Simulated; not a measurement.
# Sc3OsC4, PBE0: a self-consistent calculation at fixed positions

Program: an electronic-structure code (development build), plane waves with its own PAW datasets. The cell matches entry 4302611 of the Crystallography Open Database, at 1.040 times its volume per atom.

## Input

Lengths are in Å, energies in eV and positions fractional. Keys for the starting density, mixing and convergence are left out.

```yaml
crystal:
  lattice:
    - [0.0, 4.538304, 0.0]
    - [3.370851, 0.0, 0.0]
    - [1.685426, 2.269152, -6.259747]
  atoms:
    - { symbol: Sc, position: [0.5, 0.0, 0.0] }
    - { symbol: Sc, position: [0.19096, 0.19096, 0.61808] }
    - { symbol: Sc, position: [0.80904, 0.80904, 0.38192] }
    - { symbol: Os, position: [0.0, 0.5, 0.0] }
    - { symbol: C, position: [0.53279, 0.37139, 0.25722] }
    - { symbol: C, position: [0.20999, 0.37139, 0.25722] }
    - { symbol: C, position: [0.46721, 0.62861, 0.74278] }
    - { symbol: C, position: [0.79001, 0.62861, 0.74278] }
kpoints:
  mp_grid: { grid: [3, 4, 2], shift: [0, 0, 0] }
magnetization:
  spin_polarized: false
scf:
  occupations: { method: cold, width: 0.1995 }
hamiltonian:
  pseudopotentials: { kind: paw }
  xc: pbe0
basis:
  ecutwfc: 420
```

## Result

The hybrid ran on the mesh above. Its free energy and density were then corrected to a 4×6×3 mesh, by adding the change that a PBE run showed between the two meshes.

- Free energy: -18799.6972 eV per cell, -2349.9622 eV per atom (its zero depends on the PAW datasets)
- Valence electrons: 65
- k-points at the start of the run: 14
- Spin: not polarised

Electrons near each atom are the smooth valence density's integral over a sphere (radii in Å: Sc 1.40, Os 1.40, C 1.06). The spheres may overlap, only waves up to 11 Å⁻¹ are summed, and the values aren't ionic charges.

| Atom | Electrons |
|---|---|
| Sc 1 | 9.87 |
| Sc 2 | 9.74 |
| Sc 3 | 9.74 |
| Os 4 | 15.06 |
| C 5 | 4.09 |
| C 6 | 4.09 |
| C 7 | 4.09 |
| C 8 | 4.09 |

Long-wave Fourier components of the smooth valence density, as its integral over the cell times exp(-iG·r), in electrons:

| h k l | d, Å | Re | Im |
|---|---|---|---|
| 0 0 1 | 6.260 | 8.82 | 0.00 |
| 1 0 0 | 4.267 | 5.30 | 0.00 |
| 1 0 1 | 4.267 | 5.30 | 0.00 |
| 0 1 0 | 3.255 | -5.23 | 0.00 |
| 0 1 1 | 3.255 | -5.23 | 0.00 |
| 0 0 2 | 3.130 | 7.45 | 0.00 |
| 1 0 2 | 3.072 | -4.86 | 0.00 |
| 1 0 -1 | 3.072 | -4.87 | 0.00 |
| 1 1 1 | 2.706 | 2.17 | 0.00 |
| 1 -1 0 | 2.706 | 2.17 | 0.00 |
| 0 1 2 | 2.622 | -5.93 | 0.00 |
| 0 1 -1 | 2.622 | -5.93 | 0.00 |
| 1 1 0 | 2.484 | -20.4 | 0.00 |
| 1 1 2 | 2.484 | -20.4 | 0.00 |

This state isn't known to be the ground state.
